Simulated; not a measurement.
# Nb2O4Na2, PBE with spin-orbit coupling: a self-consistent calculation at fixed positions

Program: an electronic-structure code (development build), plane waves with its own PAW datasets. The cell is strained, with displaced atoms. It was generated, and needn't be a real material.

## Input

Lengths are in Å, energies in eV and positions fractional. Keys for the starting density, mixing and convergence are left out.

```yaml
crystal:
  lattice:
    - [3.143865, -0.003091, -0.022074]
    - [-1.574609, 2.665622, 0.053122]
    - [-0.087005, 0.191537, 11.487219]
  atoms:
    - { symbol: Nb, position: [0.718837, 0.382143, 0.243213], spin: 1, spin_axis: [-0.00757, 0.01667, 0.99983] }
    - { symbol: Nb, position: [0.394228, 0.68218, 0.715616], spin: 1, spin_axis: [-0.00757, 0.01667, 0.99983] }
    - { symbol: O, position: [0.300427, 0.657855, 0.144368] }
    - { symbol: O, position: [0.747576, 0.278096, 0.631702] }
    - { symbol: O, position: [0.305746, 0.64224, 0.349996] }
    - { symbol: O, position: [0.781482, 0.348366, 0.859106] }
    - { symbol: Na, position: [0.019387, 0.024773, 0.983797] }
    - { symbol: Na, position: [0.948221, 0.888294, 0.50155] }
kpoints:
  mp_grid: { grid: [7, 7, 2], shift: [0.0, 0.0, 0.5] }
magnetization:
  noncollinear: true
  spin_orbit: true
scf:
  occupations: { method: gaussian, width: 0.0247 }
hamiltonian:
  pseudopotentials: { kind: paw_fr }
  xc: pbe
basis:
  ecutwfc: 420
```

## Result

- Free energy: -14353.5762 eV per cell, -1794.1970 eV per atom (its zero depends on the PAW datasets)
- Energy extrapolated to zero smearing: -14353.5759 eV per cell
- Valence electrons: 68
- k-points at the start of the run: 98
- Spin: spinor wavefunctions
- Total spin moment of the cell: about (0.0, 0.0, 0.0) μB

Electrons near each atom are the smooth valence density's integral over a sphere (radii in Å: Nb 1.40, O 0.95, Na 1.40). The spheres may overlap, only waves up to 11 Å⁻¹ are summed, and the values aren't ionic charges. The spin moments are the program's own, under a smooth weight round each atom that overlaps its neighbours', so an atom can show some of a neighbour's spin and they needn't add up to the total.

| Atom | Electrons | Spin moment (x, y, z), μB |
|---|---|---|
| Nb 1 | 11.73 | 0.00, 0.00, 0.00 |
| Nb 2 | 11.79 | 0.00, 0.00, 0.02 |
| O 3 | 5.75 | 0.00, 0.00, 0.00 |
| O 4 | 5.90 | 0.00, 0.00, 0.01 |
| O 5 | 5.71 | 0.00, 0.00, 0.00 |
| O 6 | 5.57 | 0.00, 0.00, 0.00 |
| Na 7 | 8.53 | 0.00, 0.00, 0.00 |
| Na 8 | 8.56 | 0.00, 0.00, 0.00 |

Long-wave Fourier components of the smooth valence density, as the integral over the cell of the density times exp(-iG·r), in electrons:

| h k l | d, Å | Re | Im |
|---|---|---|---|
| 0 0 1 | 11.482 | -2.20 | 0.19 |
| 0 0 2 | 5.741 | -8.89 | -3.90 |
| 0 0 3 | 3.827 | 3.38 | 5.88 |
| 0 0 4 | 2.870 | 7.36 | 6.94 |
| 1 -1 0 | 2.709 | -4.81 | 2.89 |
| 1 0 0 | 2.705 | 4.69 | 3.76 |
| 0 1 0 | 2.663 | -3.48 | 3.76 |
| 1 -1 -1 | 2.654 | 3.82 | 0.20 |
| 1 0 1 | 2.635 | -1.26 | -2.07 |
| 1 0 -1 | 2.631 | 4.84 | -2.25 |
| 1 -1 1 | 2.620 | -2.54 | 0.75 |
| 0 1 1 | 2.613 | 2.67 | -1.39 |
| 0 1 -1 | 2.576 | -1.01 | -9.41 |
| 1 -1 -2 | 2.478 | 15.3 | -6.15 |

This state isn't known to be the ground state.
